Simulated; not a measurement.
# Se2Na3, PBE: a self-consistent calculation at fixed positions

Program: an electronic-structure code (development build), plane waves with its own PAW datasets. The cell is a crystal's, with a point defect. It was generated, and needn't be a real material.

## Input

Lengths are in Å, energies in eV and positions fractional. Keys for the starting density, mixing and convergence are left out.

```yaml
crystal:
  lattice:
    - [-3.432133, 0.008665, 3.473241]
    - [3.427549, -0.006584, 3.468658]
    - [-0.015249, 6.870298, 0.00208]
  atoms:
    - { symbol: Se, position: [0.008295, 0.007126, 0.961318] }
    - { symbol: Se, position: [0.488898, 0.502426, 0.522526] }
    - { symbol: Na, position: [0.978348, 0.550788, 0.278658] }
    - { symbol: Na, position: [0.487506, 0.974327, 0.728941] }
    - { symbol: Na, position: [0.475303, 0.022437, 0.23784] }
kpoints:
  mp_grid: { grid: [4, 4, 3], shift: [0.5, 0.5, 0.5] }
magnetization:
  spin_polarized: false
scf:
  occupations: { method: fermi_dirac }
  lower_state_search: "off"
hamiltonian:
  pseudopotentials: { kind: paw }
  xc: pbe
basis:
  ecutwfc: 420
```

## Result

- Free energy: -15400.7634 eV per cell, -3080.1527 eV per atom (its zero depends on the PAW datasets)
- Energy extrapolated to zero smearing: -15400.6589 eV per cell
- Valence electrons: 59
- k-points at the start of the run: 24
- Spin: not polarised

Electrons near each atom are the smooth valence density's integral over a sphere (radii in Å: Se 1.40, Na 1.40). The spheres may overlap, only waves up to 11 Å⁻¹ are summed, and the values aren't ionic charges.

| Atom | Electrons |
|---|---|
| Se 1 | 14.83 |
| Se 2 | 14.89 |
| Na 3 | 8.22 |
| Na 4 | 8.30 |
| Na 5 | 8.22 |

Long-wave Fourier components of the smooth valence density, as its integral over the cell times exp(-iG·r), in electrons:

| h k l | d, Å | Re | Im |
|---|---|---|---|
| 0 0 1 | 6.870 | -2.24 | -2.40 |
| 1 0 0 | 4.883 | -7.68 | -2.44 |
| 0 1 0 | 4.876 | 7.85 | 2.17 |
| 1 0 1 | 3.987 | 24.8 | -5.82 |
| 0 1 -1 | 3.982 | 25.7 | -9.41 |
| 1 0 -1 | 3.973 | 23.4 | 5.89 |
| 0 1 1 | 3.971 | 26.0 | 6.62 |
| 1 1 0 | 3.471 | 3.00 | -1.01 |
| 0 0 2 | 3.435 | 1.63 | 1.79 |
| 1 -1 0 | 3.430 | 3.68 | -3.62 |
| 1 1 1 | 3.099 | 4.17 | 9.27 |
| 1 1 -1 | 3.097 | -1.60 | -12.5 |
| 1 -1 1 | 3.074 | -4.23 | 9.12 |
| 1 -1 -1 | 3.063 | 6.82 | -10.6 |

This state isn't known to be the ground state.
